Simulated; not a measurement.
# GeCsRb2F6, a composed functional: a self-consistent calculation at fixed positions

Program: an electronic-structure code (development build), plane waves with its own PAW datasets. The cell is a known structure type with other elements put in, then strained and with its atoms displaced. It was generated, and needn't be a real material.

## Input

Lengths are in Å, energies in eV and positions fractional. Keys for the starting density, mixing and convergence are left out.

```yaml
crystal:
  lattice:
    - [-0.060084, 6.43833, 0.023094]
    - [6.507753, -0.060084, -0.091573]
    - [3.288728, 3.172757, -4.583519]
  atoms:
    - { symbol: Ge, position: [0.991764, 0.001268, 0.987052] }
    - { symbol: Cs, position: [0.507383, 0.48868, 0.9808] }
    - { symbol: Rb, position: [0.775804, 0.253631, 0.482561] }
    - { symbol: Rb, position: [0.261776, 0.786698, 0.452702] }
    - { symbol: F, position: [0.24581, 0.79338, 0.013041] }
    - { symbol: F, position: [0.812156, 0.706429, 0.018728] }
    - { symbol: F, position: [0.730905, 0.213897, 0.012013] }
    - { symbol: F, position: [0.223083, 0.256484, 0.999034] }
    - { symbol: F, position: [0.202591, 0.184417, 0.585669] }
    - { symbol: F, position: [0.79645, 0.849777, 0.389798] }
kpoints:
  mp_grid: { grid: [4, 4, 4], shift: [0.5, 0.5, 0.0] }
magnetization:
  spin_polarized: false
scf:
  occupations: { method: gaussian, width: 0.1752 }
  lower_state_search: "off"
hamiltonian:
  pseudopotentials: { kind: paw }
  xc: { exchange: { rpbe: 0.2, rpw86: 0.8 }, correlation: lda }
basis:
  ecutwfc: 420
```

## Result

- Free energy: -21765.3969 eV per cell, -2176.5397 eV per atom (its zero depends on the PAW datasets)
- Energy extrapolated to zero smearing: -21765.3624 eV per cell
- Valence electrons: 83
- k-points at the start of the run: 32
- Spin: not polarised

Electrons near each atom are the smooth valence density's integral over a sphere (radii in Å: Ge 1.40, Cs 1.40, Rb 1.40, F 0.96). The spheres may overlap, only waves up to 11 Å⁻¹ are summed, and the values aren't ionic charges.

| Atom | Electrons |
|---|---|
| Ge 1 | 13.27 |
| Cs 2 | 6.89 |
| Rb 3 | 7.44 |
| Rb 4 | 7.44 |
| F 5 | 6.70 |
| F 6 | 6.71 |
| F 7 | 6.72 |
| F 8 | 6.72 |
| F 9 | 6.74 |
| F 10 | 6.74 |

Long-wave Fourier components of the smooth valence density, as its integral over the cell times exp(-iG·r), in electrons:

| h k l | d, Å | Re | Im |
|---|---|---|---|
| 0 1 1 | 5.363 | 8.87 | -0.78 |
| 1 0 0 | 5.271 | 13.1 | 0.37 |
| 1 0 1 | 5.238 | 11.6 | 0.50 |
| 0 1 0 | 5.222 | 14.8 | -1.68 |
| 1 -1 0 | 4.618 | 15.9 | -2.50 |
| 0 0 1 | 4.548 | 20.1 | -3.42 |
| 1 1 1 | 4.534 | 16.6 | 2.59 |
| 1 -1 -1 | 3.282 | 11.3 | -7.00 |
| 0 2 1 | 3.252 | 11.8 | -1.13 |
| 1 1 2 | 3.235 | 11.3 | 3.86 |
| 2 0 1 | 3.219 | 13.1 | 4.36 |
| 1 -1 1 | 3.201 | 12.7 | -1.15 |
| 1 1 0 | 3.187 | 13.7 | -0.40 |
| 1 -2 -1 | 2.808 | -3.32 | 1.02 |

This state isn't known to be the ground state.
